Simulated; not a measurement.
# SnI4, r2SCAN: a self-consistent calculation at fixed positions

Program: an electronic-structure code (development build), plane waves with its own PAW datasets. The cell is strained, with displaced atoms. It was generated, and needn't be a real material.

## Input

Lengths are in Å, energies in eV and positions fractional. Keys for the starting density, mixing and convergence are left out.

```yaml
crystal:
  lattice:
    - [6.110458, -0.003429, -0.005155]
    - [-0.003429, 6.038037, 0.156251]
    - [-0.005155, 0.156251, 6.360376]
  atoms:
    - { symbol: Sn, position: [0.957074, 0.986819, 0.00656] }
    - { symbol: I, position: [0.264031, 0.25058, 0.236997] }
    - { symbol: I, position: [0.822113, 0.719327, 0.236867] }
    - { symbol: I, position: [0.254728, 0.724716, 0.725495] }
    - { symbol: I, position: [0.77962, 0.251247, 0.750464] }
kpoints:
  mp_grid: { grid: [3, 3, 3], shift: [0.5, 0.0, 0.5] }
magnetization:
  spin_polarized: false
scf:
  occupations: { method: fermi_dirac, width: 0.0101 }
  lower_state_search: "off"
hamiltonian:
  pseudopotentials: { kind: paw }
  xc: r2scan
basis:
  ecutwfc: 500
```

## Result

- Free energy: -36150.6632 eV per cell, -7230.1326 eV per atom (its zero depends on the PAW datasets)
- Energy extrapolated to zero smearing: -36150.6632 eV per cell
- Valence electrons: 82
- k-points at the start of the run: 14
- Spin: not polarised

Electrons near each atom are the smooth valence density's integral over a sphere (radii in Å: Sn 1.40, I 1.40). The spheres may overlap, only waves up to 11 Å⁻¹ are summed, and the values aren't ionic charges.

| Atom | Electrons |
|---|---|
| Sn 1 | 12.48 |
| I 2 | 15.05 |
| I 3 | 15.29 |
| I 4 | 15.04 |
| I 5 | 15.15 |

Long-wave Fourier components of the smooth valence density, as the integral over the cell of the density times exp(-iG·r), in electrons:

| h k l | d, Å | Re | Im |
|---|---|---|---|
| 0 0 1 | 6.354 | 12.2 | -0.46 |
| 1 0 0 | 6.110 | 18.8 | 1.09 |
| 0 1 0 | 6.032 | 6.49 | 0.53 |
| 0 1 1 | 4.489 | 10.3 | -1.28 |
| 1 0 -1 | 4.408 | 11.3 | 7.67 |
| 1 0 1 | 4.401 | 9.16 | 1.83 |
| 1 -1 0 | 4.295 | 7.68 | -2.13 |
| 1 1 0 | 4.291 | 9.56 | 7.23 |
| 0 1 -1 | 4.269 | 9.94 | -1.10 |
| 1 -1 -1 | 3.621 | 24.7 | 44.8 |
| 1 1 1 | 3.615 | 10.0 | 48.6 |
| 1 1 -1 | 3.500 | 0.15 | -41.0 |
| 1 -1 1 | 3.499 | 0.43 | -42.4 |
| 0 0 2 | 3.177 | -33.1 | -7.32 |

This state isn't known to be the ground state.
